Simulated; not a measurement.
# LaVO3, HSE06: a self-consistent calculation at fixed positions

Program: an electronic-structure code (development build), plane waves with its own PAW datasets. The cell is a known structure type with other elements put in, at an estimated volume. It was generated, and needn't be a real material.

## Input

Lengths are in Å, energies in eV and positions fractional. Keys for the starting density, mixing and convergence are left out.

```yaml
crystal:
  lattice:
    - [4.06479873, 0.0, 0.0]
    - [0.0, 4.06479873, 0.0]
    - [0.0, 0.0, 4.06479873]
  atoms:
    - { symbol: La, position: [0.0, 0.0, 0.0], spin: 0.0 }
    - { symbol: V, position: [0.5, 0.5, 0.5], spin: 2.0 }
    - { symbol: O, position: [0.5, 0.5, 0.0], spin: 0.0 }
    - { symbol: O, position: [0.0, 0.5, 0.5], spin: 0.0 }
    - { symbol: O, position: [0.5, 0.0, 0.5], spin: 0.0 }
kpoints:
  mp_grid: { grid: [3, 3, 3], shift: [0, 0, 0] }
magnetization:
  spin_polarized: true
scf:
  occupations: { method: methfessel_paxton, width: 0.0514 }
hamiltonian:
  pseudopotentials: { kind: paw }
  xc: hse06
basis:
  ecutwfc: 420
```

## Result

The hybrid ran on the mesh above. Its free energy and density were then corrected to a 5×5×5 mesh, by adding the change that a PBE run showed between the two meshes.

- Free energy: -10874.8136 eV per cell, -2174.9627 eV per atom (its zero depends on the PAW datasets)
- Valence electrons: 42
- Spin: collinear
- Total spin moment of the cell: about 2.0 μB

Electrons near each atom are the smooth valence density's integral over a sphere (radii in Å: La 1.40, V 1.40, O 0.95). The spheres may overlap, only waves up to 11 Å⁻¹ are summed, and the values aren't ionic charges. The spin moments are the program's own, from other spheres that don't overlap.

| Atom | Electrons | Spin moment, μB |
|---|---|---|
| La 1 | 7.92 | 0.01 |
| V 2 | 12.65 | 1.54 |
| O 3 | 5.71 | 0.02 |
| O 4 | 5.71 | 0.02 |
| O 5 | 5.71 | 0.02 |

Long-wave Fourier components of the smooth valence density, as the integral over the cell of the density times exp(-iG·r), in electrons:

| h k l | d, Å | Re | Im |
|---|---|---|---|
| 0 0 1 | 4.065 | -9.17 | 0.00 |
| 0 1 0 | 4.065 | -9.17 | 0.00 |
| 1 0 0 | 4.065 | -9.17 | 0.00 |
| 0 1 1 | 2.874 | 7.25 | 0.00 |
| 0 1 -1 | 2.874 | 7.15 | 0.00 |
| 1 0 1 | 2.874 | 7.15 | 0.00 |
| 1 0 -1 | 2.874 | 7.25 | 0.00 |
| 1 1 0 | 2.874 | 7.15 | 0.00 |
| 1 -1 0 | 2.874 | 7.25 | 0.00 |
| 1 1 1 | 2.347 | 6.75 | 0.00 |
| 1 1 -1 | 2.347 | 6.75 | 0.00 |
| 1 -1 1 | 2.347 | 6.75 | 0.00 |
| 1 -1 -1 | 2.347 | 6.67 | 0.00 |
| 0 0 2 | 2.032 | 16.6 | 0.00 |

This state isn't known to be the ground state. The atoms' spin moments are those before the correction to the finer mesh. A hybrid can settle in a wrong state on a partly filled d or f shell, so these values are doubtful.
